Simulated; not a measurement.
# SeBeO4, a composed functional: a self-consistent calculation at fixed positions

Program: an electronic-structure code (development build), plane waves with its own PAW datasets. The cell is a known structure type with other elements put in, then strained and with its atoms displaced. It was generated, and needn't be a real material.

## Input

Lengths are in Å, energies in eV and positions fractional. Keys for the starting density, mixing and convergence are left out.

```yaml
crystal:
  lattice:
    - [0.119908, 4.552335, -0.020884]
    - [4.488882, 0.119908, -0.114793]
    - [2.392599, 2.352168, -3.639661]
  atoms:
    - { symbol: Se, position: [0.991829, 0.022268, 0.003273] }
    - { symbol: Be, position: [0.74054, 0.236721, 0.495739] }
    - { symbol: O, position: [0.366511, 0.008236, 0.728121] }
    - { symbol: O, position: [0.980275, 0.081249, 0.278863] }
    - { symbol: O, position: [0.887659, 0.242266, 0.750829] }
    - { symbol: O, position: [0.723562, 0.629779, 0.269143] }
kpoints:
  mp_grid: { grid: [3, 3, 3], shift: [0, 0, 0] }
magnetization:
  spin_polarized: false
scf:
  occupations: { method: fermi_dirac }
hamiltonian:
  pseudopotentials: { kind: paw }
  xc: { preset: r2scan0, exx: 0.184 }
basis:
  ecutwfc: 500
```

## Result

The hybrid ran on the mesh above. Its free energy and density were then corrected to a 5×5×5 mesh, by adding the change that an r2SCAN run showed between the two meshes.

- Free energy: -7839.8149 eV per cell, -1306.6358 eV per atom (its zero depends on the PAW datasets)
- Valence electrons: 42
- k-points at the start of the run: 14
- Spin: not polarised

Electrons near each atom are the smooth valence density's integral over a sphere (radii in Å: Se 1.40, Be 1.31, O 0.95). The spheres may overlap, only waves up to 11 Å⁻¹ are summed, and the values aren't ionic charges.

| Atom | Electrons |
|---|---|
| Se 1 | 20.48 |
| Be 2 | 5.21 |
| O 3 | 6.03 |
| O 4 | 6.18 |
| O 5 | 6.32 |
| O 6 | 6.02 |

Long-wave Fourier components of the smooth valence density, as its integral over the cell times exp(-iG·r), in electrons:

| h k l | d, Å | Re | Im |
|---|---|---|---|
| 0 1 1 | 3.883 | 17.2 | 3.36 |
| 1 0 1 | 3.847 | 17.7 | -4.21 |
| 1 0 0 | 3.823 | 16.4 | 6.55 |
| 0 1 0 | 3.712 | 17.8 | -6.36 |
| 0 0 1 | 3.568 | 8.64 | -0.18 |
| 1 1 1 | 3.279 | 11.7 | -1.59 |
| 1 -1 0 | 3.111 | 11.8 | 2.23 |
| 1 1 2 | 2.466 | 8.75 | 10.4 |
| 1 -1 -1 | 2.380 | 8.32 | 13.1 |
| 1 1 0 | 2.366 | 10.2 | -10.7 |
| 1 -1 1 | 2.311 | 8.27 | -8.74 |
| 2 0 1 | 2.274 | 1.33 | 0.45 |
| 0 2 1 | 2.240 | 1.85 | -3.17 |
| 0 1 2 | 2.146 | 4.16 | 0.80 |

This state isn't known to be the ground state.
